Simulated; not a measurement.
# F2Ba2O2Pd, r2SCAN with spin-orbit coupling: a self-consistent calculation at fixed positions

Program: an electronic-structure code (development build), plane waves with its own PAW datasets. The cell matches entry 7117865 of the Crystallography Open Database, at 1.049 times its volume per atom.

## Input

Lengths are in Å, energies in eV and positions fractional. Keys for the starting density, mixing and convergence are left out.

```yaml
crystal:
  lattice:
    - [0.0, 4.206051, 0.0]
    - [4.206051, 0.0, 0.0]
    - [2.103026, 2.103026, -7.135342]
  atoms:
    - { symbol: F, position: [0.75, 0.25, 0.5] }
    - { symbol: F, position: [0.25, 0.75, 0.5] }
    - { symbol: Ba, position: [0.3652, 0.3652, 0.2696] }
    - { symbol: Ba, position: [0.6348, 0.6348, 0.7304] }
    - { symbol: O, position: [0.5, 0.0, 0.0] }
    - { symbol: O, position: [0.0, 0.5, 0.0] }
    - { symbol: Pd, position: [0.0, 0.0, 0.0], spin: 1, spin_axis: [0.0, 1.0, 0.0] }
kpoints:
  mp_grid: { grid: [5, 5, 3], shift: [0.0, 0.0, 0.0] }
magnetization:
  noncollinear: true
  spin_orbit: true
scf:
  occupations: { method: fermi_dirac }
hamiltonian:
  pseudopotentials: { kind: paw_fr }
  xc: r2scan
total_charge: 1
basis:
  ecutwfc: 500
```

## Result

- Free energy: -21652.9787 eV per cell, -3093.2827 eV per atom (its zero depends on the PAW datasets)
- Energy extrapolated to zero smearing: -21652.9451 eV per cell
- Valence electrons: 63
- k-points at the start of the run: 38
- Spin: spinor wavefunctions
- Total spin moment of the cell: about (0.0, 1.4, 0.0) μB

Electrons near each atom are the smooth valence density's integral over a sphere (radii in Å: F 0.96, Ba 1.40, O 0.95, Pd 1.40). The spheres may overlap, only waves up to 11 Å⁻¹ are summed, and the values aren't ionic charges. The spin moments are the program's own, under a smooth weight round each atom that overlaps its neighbours', so an atom can show some of a neighbour's spin and they needn't add up to the total.

| Atom | Electrons | Spin moment (x, y, z), μB |
|---|---|---|
| F 1 | 6.71 | 0.00, 0.01, 0.00 |
| F 2 | 6.71 | 0.00, 0.01, 0.00 |
| Ba 3 | 7.32 | 0.00, 0.01, 0.00 |
| Ba 4 | 7.32 | 0.00, 0.01, 0.00 |
| O 5 | 5.53 | 0.00, 0.39, 0.00 |
| O 6 | 5.53 | 0.00, 0.39, 0.00 |
| Pd 7 | 17.06 | 0.00, 0.56, 0.00 |

Long-wave Fourier components of the smooth valence density, as its integral over the cell times exp(-iG·r), in electrons:

| h k l | d, Å | Re | Im |
|---|---|---|---|
| 0 0 1 | 7.135 | 12.2 | 0.00 |
| 0 1 0 | 4.035 | 6.68 | 0.00 |
| 0 1 1 | 4.035 | 6.68 | 0.00 |
| 1 0 0 | 4.035 | 6.67 | 0.00 |
| 1 0 1 | 4.035 | 6.67 | 0.00 |
| 0 0 2 | 3.568 | 26.0 | 0.00 |
| 0 1 2 | 3.151 | 18.1 | 0.00 |
| 1 0 2 | 3.151 | 18.1 | 0.00 |
| 0 1 -1 | 3.151 | 18.1 | 0.00 |
| 1 0 -1 | 3.151 | 18.1 | 0.00 |
| 1 1 1 | 2.974 | -1.71 | 0.00 |
| 1 -1 0 | 2.974 | -1.71 | 0.00 |
| 1 -1 1 | 2.745 | 12.2 | 0.00 |
| 1 -1 -1 | 2.745 | 12.2 | 0.00 |

This state isn't known to be the ground state.
